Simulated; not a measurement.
# O4IErBi2, r2SCAN: a self-consistent calculation at fixed positions

Program: an electronic-structure code (development build), plane waves with its own PAW datasets. The cell is a known structure type with other elements put in, then strained and with its atoms displaced. It was generated, and needn't be a real material.

## Input

Lengths are in Å, energies in eV and positions fractional. Keys for the starting density, mixing and convergence are left out.

```yaml
crystal:
  lattice:
    - [3.900635, -0.007762, -0.026819]
    - [-0.007762, 3.916705, -0.006259]
    - [-0.064996, -0.015169, 9.498557]
  atoms:
    - { symbol: O, position: [0.533838, 0.012818, 0.867623] }
    - { symbol: O, position: [0.055732, 0.550277, 0.828748] }
    - { symbol: O, position: [0.507991, 0.006301, 0.170238] }
    - { symbol: O, position: [0.006546, 0.474407, 0.151034] }
    - { symbol: I, position: [0.013646, 0.983763, 0.49703] }
    - { symbol: Er, position: [0.962996, 0.003911, 0.055939] }
    - { symbol: Bi, position: [0.452988, 0.468771, 0.725836] }
    - { symbol: Bi, position: [0.528535, 0.434089, 0.254422] }
kpoints:
  mp_grid: { grid: [5, 5, 2], shift: [0.5, 0.5, 0.5] }
magnetization:
  spin_polarized: false
scf:
  occupations: { method: fermi_dirac, width: 0.0325 }
  lower_state_search: standard
hamiltonian:
  pseudopotentials: { kind: paw }
  xc: r2scan
basis:
  ecutwfc: 500
```

## Result

- Free energy: -46721.8722 eV per cell, -5840.2340 eV per atom (its zero depends on the PAW datasets)
- Energy extrapolated to zero smearing: -46721.8447 eV per cell
- Valence electrons: 93
- k-points at the start of the run: 25
- Spin: not polarised

Electrons near each atom are the smooth valence density's integral over a sphere (radii in Å: O 0.95, I 1.40, Er 1.40, Bi 1.40). The spheres may overlap, only waves up to 11 Å⁻¹ are summed, and the values aren't ionic charges.

| Atom | Electrons |
|---|---|
| O 1 | 5.57 |
| O 2 | 5.74 |
| O 3 | 5.95 |
| O 4 | 5.85 |
| I 5 | 15.15 |
| Er 6 | 20.21 |
| Bi 7 | 12.97 |
| Bi 8 | 13.17 |

Long-wave Fourier components of the smooth valence density, as its integral over the cell times exp(-iG·r), in electrons:

| h k l | d, Å | Re | Im |
|---|---|---|---|
| 0 0 1 | 9.498 | 14.0 | -7.87 |
| 0 0 2 | 4.749 | -2.49 | -13.4 |
| 0 1 0 | 3.917 | 10.6 | -4.83 |
| 1 0 0 | 3.900 | 9.29 | 1.11 |
| 1 0 -1 | 3.626 | -2.03 | 9.13 |
| 0 1 -1 | 3.625 | 9.79 | 5.89 |
| 0 1 1 | 3.617 | 2.00 | -8.46 |
| 1 0 1 | 3.591 | 10.5 | 0.29 |
| 0 0 3 | 3.166 | -16.4 | -11.4 |
| 1 0 -2 | 3.035 | 33.2 | 11.4 |
| 0 1 -2 | 3.026 | 39.1 | 10.7 |
| 0 1 2 | 3.017 | 34.5 | -0.89 |
| 1 0 2 | 2.994 | 36.5 | -5.14 |
| 1 -1 0 | 2.769 | 18.6 | 0.06 |

This state isn't known to be the ground state.
